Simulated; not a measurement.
# NbBiF6, r2SCAN: a self-consistent calculation at fixed positions

Program: an electronic-structure code (development build), plane waves with its own PAW datasets. The cell is a known structure type with other elements put in, then strained and with its atoms displaced. It was generated, and needn't be a real material.

## Input

Lengths are in Å, energies in eV and positions fractional. Keys for the starting density, mixing and convergence are left out.

```yaml
crystal:
  lattice:
    - [0.017063, 5.882423, 0.064215]
    - [5.832378, 0.017063, -0.006146]
    - [2.929409, 2.900755, -4.441836]
  atoms:
    - { symbol: Nb, position: [0.999049, 0.989029, 0.006543] }
    - { symbol: Bi, position: [0.496698, 0.501794, 0.006886] }
    - { symbol: F, position: [0.240732, 0.248048, 0.000183] }
    - { symbol: F, position: [0.240684, 0.754759, 0.997189] }
    - { symbol: F, position: [0.760227, 0.757882, 0.008174] }
    - { symbol: F, position: [0.750267, 0.244144, 0.996931] }
    - { symbol: F, position: [0.2074, 0.212169, 0.572197] }
    - { symbol: F, position: [0.790105, 0.781936, 0.430719] }
kpoints:
  mp_grid: { grid: [4, 4, 4], shift: [0.0, 0.5, 0.0] }
magnetization:
  spin_polarized: true
  magnetic_field: 48.77
scf:
  occupations: { method: fermi_dirac }
hamiltonian:
  pseudopotentials: { kind: paw }
  xc: r2scan
basis:
  ecutwfc: 500
```

## Result

- Free energy: -21836.4114 eV per cell, -2729.5514 eV per atom (its zero depends on the PAW datasets)
- Energy extrapolated to zero smearing: -21836.3752 eV per cell
- Valence electrons: 70
- k-points at the start of the run: 32
- Spin: collinear
- Total spin moment of the cell: about 2.0 μB

Electrons near each atom are the smooth valence density's integral over a sphere (radii in Å: Nb 1.40, Bi 1.40, F 0.96). The spheres may overlap, only waves up to 11 Å⁻¹ are summed, and the values aren't ionic charges. The spin moments are the program's own, from other spheres that don't overlap.

| Atom | Electrons | Spin moment, μB |
|---|---|---|
| Nb 1 | 11.99 | 0.69 |
| Bi 2 | 12.76 | 0.05 |
| F 3 | 6.79 | 0.02 |
| F 4 | 6.83 | 0.03 |
| F 5 | 6.82 | 0.02 |
| F 6 | 6.79 | 0.02 |
| F 7 | 6.77 | 0.03 |
| F 8 | 6.78 | 0.03 |

Long-wave Fourier components of the smooth valence density, as its integral over the cell times exp(-iG·r), in electrons:

| h k l | d, Å | Re | Im |
|---|---|---|---|
| 1 0 0 | 4.963 | 2.97 | -0.14 |
| 0 1 1 | 4.890 | 2.53 | 0.85 |
| 0 1 0 | 4.880 | 2.08 | 0.78 |
| 1 0 1 | 4.865 | 2.33 | -0.08 |
| 0 0 1 | 4.470 | 33.6 | -0.81 |
| 1 1 1 | 4.154 | 31.5 | 1.38 |
| 1 -1 0 | 4.129 | 31.2 | -0.46 |
| 1 1 0 | 3.064 | 5.00 | 0.92 |
| 1 -1 -1 | 3.059 | 4.96 | 0.86 |
| 1 1 2 | 3.022 | 4.60 | 0.82 |
| 1 -1 1 | 3.008 | 4.38 | -1.19 |
| 2 0 1 | 2.941 | 3.49 | -0.62 |
| 0 2 1 | 2.916 | 3.32 | 0.83 |
| 1 0 -1 | 2.682 | -6.95 | -0.25 |

This state isn't known to be the ground state.
